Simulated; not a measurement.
# Tl2YCd, PBE: a self-consistent calculation at fixed positions

Program: an electronic-structure code (development build), plane waves with its own PAW datasets. The cell is a known structure type with other elements put in, then strained and with its atoms displaced. It was generated, and needn't be a real material.

## Input

Lengths are in Å, energies in eV and positions fractional. Keys for the starting density, mixing and convergence are left out.

```yaml
crystal:
  lattice:
    - [-0.007174, 3.68353, 3.563156]
    - [3.705042, -0.044562, 3.600544]
    - [3.647289, 3.663164, 0.013191]
  atoms:
    - { symbol: Tl, position: [0.33521, 0.239421, 0.203979] }
    - { symbol: Tl, position: [0.674363, 0.766308, 0.780113] }
    - { symbol: "Y", position: [0.568332, 0.471343, 0.517482] }
    - { symbol: Cd, position: [0.050767, 0.984909, 0.981618] }
kpoints:
  mp_grid: { grid: [4, 4, 4], shift: [0.5, 0.0, 0.5] }
magnetization:
  spin_polarized: false
scf:
  occupations: { method: fermi_dirac }
  lower_state_search: "off"
hamiltonian:
  pseudopotentials: { kind: paw }
  xc: pbe
basis:
  ecutwfc: 420
```

## Result

- Free energy: -34990.8850 eV per cell, -8747.7212 eV per atom (its zero depends on the PAW datasets)
- Energy extrapolated to zero smearing: -34990.8423 eV per cell
- Valence electrons: 57
- k-points at the start of the run: 32
- Spin: not polarised

Electrons near each atom are the smooth valence density's integral over a sphere (radii in Å: Tl 1.40, Y 1.40, Cd 1.40). The spheres may overlap, only waves up to 11 Å⁻¹ are summed, and the values aren't ionic charges.

| Atom | Electrons |
|---|---|
| Tl 1 | 11.46 |
| Tl 2 | 11.52 |
| Y 3 | 8.94 |
| Cd 4 | 18.78 |

Long-wave Fourier components of the smooth valence density, as its integral over the cell times exp(-iG·r), in electrons:

| h k l | d, Å | Re | Im |
|---|---|---|---|
| 0 1 0 | 4.267 | 10.6 | 0.20 |
| 1 0 0 | 4.208 | -0.09 | -1.78 |
| 1 1 1 | 4.199 | 12.6 | 0.81 |
| 0 0 1 | 4.179 | 13.2 | 2.88 |
| 1 0 1 | 3.695 | 4.14 | -6.74 |
| 0 1 1 | 3.679 | 5.32 | 3.08 |
| 1 1 0 | 3.575 | 5.64 | -4.13 |
| 1 -1 0 | 2.630 | 24.6 | -7.59 |
| 1 1 2 | 2.585 | 27.2 | -1.24 |
| 1 2 1 | 2.582 | 27.6 | -1.11 |
| 0 1 -1 | 2.578 | 27.3 | 0.21 |
| 2 1 1 | 2.561 | 22.6 | -8.25 |
| 1 0 -1 | 2.546 | 23.0 | -6.98 |
| 1 -1 1 | 2.238 | 4.19 | -0.89 |

This state isn't known to be the ground state.
